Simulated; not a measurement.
# F6CdTi, PBE: a self-consistent calculation at fixed positions

Program: an electronic-structure code (development build), plane waves with its own PAW datasets. The cell is strained, with displaced atoms. It was generated, and needn't be a real material.

## Input

Lengths are in Å, energies in eV and positions fractional. Keys for the starting density, mixing and convergence are left out.

```yaml
crystal:
  lattice:
    - [5.373274, -0.145395, 0.084661]
    - [-2.812553, 4.669649, 0.061867]
    - [-2.653899, 1.71119, 4.80207]
  atoms:
    - { symbol: F, position: [0.381817, 0.954351, 0.20021] }
    - { symbol: F, position: [0.028321, 0.205598, 0.215343] }
    - { symbol: F, position: [0.78181, 0.616443, 0.214869] }
    - { symbol: F, position: [0.623248, 0.043562, 0.788035] }
    - { symbol: F, position: [0.960675, 0.776937, 0.790336] }
    - { symbol: F, position: [0.209449, 0.372597, 0.789271] }
    - { symbol: Cd, position: [0.998188, 0.993179, 0.995666] }
    - { symbol: Ti, position: [0.495381, 0.51105, 0.487527], spin: 1.0 }
kpoints:
  mp_grid: { grid: [4, 4, 4], shift: [0.0, 0.0, 0.5] }
magnetization:
  spin_polarized: true
scf:
  occupations: { method: fermi_dirac }
hamiltonian:
  pseudopotentials: { kind: paw }
  xc: pbe
basis:
  ecutwfc: 420
```

## Result

- Free energy: -15599.6906 eV per cell, -1949.9613 eV per atom (its zero depends on the PAW datasets)
- Energy extrapolated to zero smearing: -15599.6141 eV per cell
- Valence electrons: 74
- k-points at the start of the run: 32
- Spin: collinear
- Total spin moment of the cell: about 0.1 μB

Electrons near each atom are the smooth valence density's integral over a sphere (radii in Å: F 0.96, Cd 1.40, Ti 1.40). The spheres may overlap, only waves up to 11 Å⁻¹ are summed, and the values aren't ionic charges. The spin moments are the program's own, from other spheres that don't overlap.

| Atom | Electrons | Spin moment, μB |
|---|---|---|
| F 1 | 6.69 | -0.08 |
| F 2 | 6.65 | -0.07 |
| F 3 | 6.74 | -0.10 |
| F 4 | 6.69 | -0.09 |
| F 5 | 6.68 | -0.07 |
| F 6 | 6.76 | -0.11 |
| Cd 7 | 20.39 | -0.24 |
| Ti 8 | 9.99 | 0.79 |

Long-wave Fourier components of the smooth valence density, as the integral over the cell of the density times exp(-iG·r), in electrons:

| h k l | d, Å | Re | Im |
|---|---|---|---|
| 0 0 1 | 4.804 | 17.0 | -0.22 |
| 1 -1 -1 | 4.502 | 12.0 | -1.16 |
| 1 0 0 | 4.380 | 13.3 | 0.59 |
| 0 1 0 | 4.315 | 13.2 | 1.20 |
| 1 -1 0 | 3.975 | 24.2 | 0.44 |
| 0 1 1 | 3.954 | 25.3 | 1.16 |
| 1 0 -1 | 3.747 | 23.1 | -1.09 |
| 1 0 1 | 2.890 | 21.6 | 1.22 |
| 1 -1 -2 | 2.862 | 21.1 | -2.68 |
| 0 1 -1 | 2.772 | 20.9 | -0.45 |
| 1 -2 -1 | 2.723 | 5.17 | -0.01 |
| 2 -1 -1 | 2.683 | 3.19 | 0.13 |
| 1 1 0 | 2.596 | 5.07 | -0.07 |
| 0 1 2 | 2.493 | 1.93 | 0.01 |

This state isn't known to be the ground state.
